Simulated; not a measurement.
# Si2Br2S2, PBE: a self-consistent calculation at fixed positions

Program: an electronic-structure code (development build), plane waves with its own PAW datasets. The cell is a known structure type with other elements put in, then strained and with its atoms displaced. It was generated, and needn't be a real material.

## Input

Lengths are in Å, energies in eV and positions fractional. Keys for the starting density, mixing and convergence are left out.

```yaml
crystal:
  lattice:
    - [6.008411, -0.068658, -0.124456]
    - [-0.047058, 4.101486, 0.013323]
    - [-0.369353, 0.02943, 8.150336]
  atoms:
    - { symbol: Si, position: [0.033361, 0.242302, 0.213736] }
    - { symbol: Si, position: [0.969716, 0.76067, 0.799138] }
    - { symbol: Br, position: [0.754531, 0.249089, 0.026524] }
    - { symbol: Br, position: [0.270573, 0.768175, 0.965482] }
    - { symbol: S, position: [0.365779, 0.214865, 0.362742] }
    - { symbol: S, position: [0.649141, 0.736268, 0.636414] }
kpoints:
  mp_grid: { grid: [3, 5, 3], shift: [0.5, 0.5, 0.0] }
magnetization:
  spin_polarized: false
scf:
  occupations: { method: fermi_dirac }
  lower_state_search: "off"
hamiltonian:
  pseudopotentials: { kind: paw }
  xc: pbe
basis:
  ecutwfc: 420
```

## Result

- Free energy: -8638.2163 eV per cell, -1439.7027 eV per atom (its zero depends on the PAW datasets)
- Energy extrapolated to zero smearing: -8638.1071 eV per cell
- Valence electrons: 34
- k-points at the start of the run: 23
- Spin: not polarised

Electrons near each atom are the smooth valence density's integral over a sphere (radii in Å: Si 1.40, Br 1.40, S 1.32). The spheres may overlap, only waves up to 11 Å⁻¹ are summed, and the values aren't ionic charges.

| Atom | Electrons |
|---|---|
| Si 1 | 3.11 |
| Si 2 | 3.13 |
| Br 3 | 6.13 |
| Br 4 | 6.12 |
| S 5 | 5.03 |
| S 6 | 5.03 |

Long-wave Fourier components of the smooth valence density, as its integral over the cell times exp(-iG·r), in electrons:

| h k l | d, Å | Re | Im |
|---|---|---|---|
| 0 0 1 | 8.141 | 6.63 | 0.20 |
| 1 0 0 | 5.995 | -1.38 | 0.28 |
| 1 0 -1 | 4.987 | 8.75 | -0.13 |
| 1 0 1 | 4.683 | -0.11 | -0.05 |
| 0 1 0 | 4.101 | 1.22 | 0.05 |
| 0 0 2 | 4.070 | 3.52 | 0.68 |
| 0 1 1 | 3.671 | -9.33 | -0.65 |
| 0 1 -1 | 3.654 | 9.66 | 0.67 |
| 1 0 -2 | 3.476 | -9.19 | 0.42 |
| 1 -1 0 | 3.421 | -1.71 | -0.76 |
| 1 1 0 | 3.350 | 1.28 | -1.41 |
| 1 0 2 | 3.269 | 5.48 | -0.10 |
| 1 -1 -1 | 3.203 | -8.02 | 0.17 |
| 1 1 -1 | 3.133 | 8.32 | -0.80 |

This state isn't known to be the ground state.
